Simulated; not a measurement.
# P2Pd2Sr, r2SCAN: a self-consistent calculation at fixed positions

Program: an electronic-structure code (development build), plane waves with its own PAW datasets. The cell is a crystal's, with a point defect. It was generated, and needn't be a real material.

## Input

Lengths are in Å, energies in eV and positions fractional. Keys for the starting density, mixing and convergence are left out.

```yaml
crystal:
  lattice:
    - [0.005672, 4.314084, -0.06375]
    - [4.225637, 0.005672, -0.037085]
    - [2.158148, 2.232925, -4.913664]
  atoms:
    - { symbol: P, position: [0.411805, 0.404102, 0.209334] }
    - { symbol: P, position: [0.64441, 0.622642, 0.747407] }
    - { symbol: Pd, position: [0.761854, 0.273891, 0.508726] }
    - { symbol: Sr, position: [0.252576, 0.780969, 0.492117] }
    - { symbol: Pd, position: [0.986023, 0.030589, 0.980584] }
kpoints:
  mp_grid: { grid: [5, 5, 4], shift: [0.5, 0.0, 0.0] }
magnetization:
  spin_polarized: false
scf:
  occupations: { method: fermi_dirac, width: 0.031 }
  lower_state_search: "off"
hamiltonian:
  pseudopotentials: { kind: paw }
  xc: r2scan
basis:
  ecutwfc: 500
```

## Result

- Free energy: -19043.1391 eV per cell, -3808.6278 eV per atom (its zero depends on the PAW datasets)
- Energy extrapolated to zero smearing: -19043.1347 eV per cell
- Valence electrons: 56
- k-points at the start of the run: 51
- Spin: not polarised

Electrons near each atom are the smooth valence density's integral over a sphere (radii in Å: P 1.39, Pd 1.40, Sr 1.40). The spheres may overlap, only waves up to 11 Å⁻¹ are summed, and the values aren't ionic charges.

| Atom | Electrons |
|---|---|
| P 1 | 4.72 |
| P 2 | 4.94 |
| Pd 3 | 17.48 |
| Sr 4 | 8.67 |
| Pd 5 | 17.04 |

Long-wave Fourier components of the smooth valence density, as the integral over the cell of the density times exp(-iG·r), in electrons:

| h k l | d, Å | Re | Im |
|---|---|---|---|
| 0 0 1 | 4.861 | -6.44 | 2.42 |
| 1 0 1 | 3.986 | 7.42 | -4.45 |
| 0 1 1 | 3.900 | 11.8 | 6.22 |
| 1 0 0 | 3.899 | 10.7 | 9.52 |
| 0 1 0 | 3.850 | 8.45 | -9.84 |
| 1 1 1 | 3.022 | -0.61 | 3.78 |
| 1 -1 0 | 3.015 | -1.47 | 1.22 |
| 1 0 2 | 2.629 | 13.6 | 9.82 |
| 1 1 2 | 2.605 | 24.0 | -2.37 |
| 0 1 2 | 2.593 | 9.51 | -5.22 |
| 1 -1 1 | 2.572 | 23.6 | 5.11 |
| 1 0 -1 | 2.554 | 11.5 | -7.17 |
| 1 -1 -1 | 2.553 | 23.8 | 3.37 |
| 0 1 -1 | 2.550 | 11.0 | 2.99 |

This state isn't known to be the ground state.
